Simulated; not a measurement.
# Br4CdAl2, ωPBEh: a self-consistent calculation at fixed positions

Program: an electronic-structure code (development build), plane waves with its own PAW datasets. The cell is a known structure type with other elements put in, at an estimated volume. It was generated, and needn't be a real material.

## Input

Lengths are in Å, energies in eV and positions fractional. Keys for the starting density, mixing and convergence are left out.

```yaml
crystal:
  lattice:
    - [0.0, 5.879282, 0.0]
    - [5.879282, 0.0, 0.0]
    - [2.939641, 2.939641, -5.971222]
  atoms:
    - { symbol: Br, position: [0.375, 0.375, 0.75] }
    - { symbol: Br, position: [0.625, 0.125, 0.25] }
    - { symbol: Br, position: [0.875, 0.875, 0.75] }
    - { symbol: Br, position: [0.125, 0.625, 0.25] }
    - { symbol: Cd, position: [0.0, 0.0, 0.0] }
    - { symbol: Al, position: [0.75, 0.25, 0.5] }
    - { symbol: Al, position: [0.5, 0.5, 0.0] }
kpoints:
  mp_grid: { grid: [2, 2, 2], shift: [0, 0, 0] }
magnetization:
  spin_polarized: false
scf:
  occupations: { method: cold, width: 0.1167 }
hamiltonian:
  pseudopotentials: { kind: paw }
  xc: wpbeh
basis:
  ecutwfc: 420
```

## Result

The hybrid ran on the mesh above. Its free energy and density were then corrected to a 4×4×3 mesh, by adding the change that a PBE run showed between the two meshes.

- Free energy: -20470.1901 eV per cell, -2924.3129 eV per atom (its zero depends on the PAW datasets)
- Valence electrons: 54
- k-points at the start of the run: 4
- Spin: not polarised

Electrons near each atom are the smooth valence density's integral over a sphere (radii in Å: Br 1.40, Cd 1.40, Al 1.40). The spheres may overlap, only waves up to 11 Å⁻¹ are summed, and the values aren't ionic charges.

| Atom | Electrons |
|---|---|
| Br 1 | 6.20 |
| Br 2 | 6.20 |
| Br 3 | 6.20 |
| Br 4 | 6.20 |
| Cd 5 | 18.78 |
| Al 6 | 2.04 |
| Al 7 | 2.05 |

Long-wave Fourier components of the smooth valence density, as its integral over the cell times exp(-iG·r), in electrons:

| h k l | d, Å | Re | Im |
|---|---|---|---|
| 0 0 1 | 5.971 | 17.7 | 0.00 |
| 0 1 0 | 5.275 | 15.5 | -1.67 |
| 0 1 1 | 5.275 | 15.5 | 1.67 |
| 1 0 0 | 5.275 | 15.5 | 1.67 |
| 1 0 1 | 5.275 | 15.5 | -1.67 |
| 1 1 1 | 4.157 | 15.8 | 0.00 |
| 1 -1 0 | 4.157 | 15.8 | 0.00 |
| 1 1 0 | 3.412 | 16.1 | 14.2 |
| 1 1 2 | 3.412 | 16.1 | -14.2 |
| 1 -1 1 | 3.412 | 16.1 | 14.2 |
| 1 -1 -1 | 3.412 | 16.1 | -14.2 |
| 0 1 -1 | 3.296 | 13.4 | 0.70 |
| 1 0 -1 | 3.296 | 13.4 | -0.70 |
| 0 1 2 | 3.296 | 13.4 | -0.69 |

This state isn't known to be the ground state.
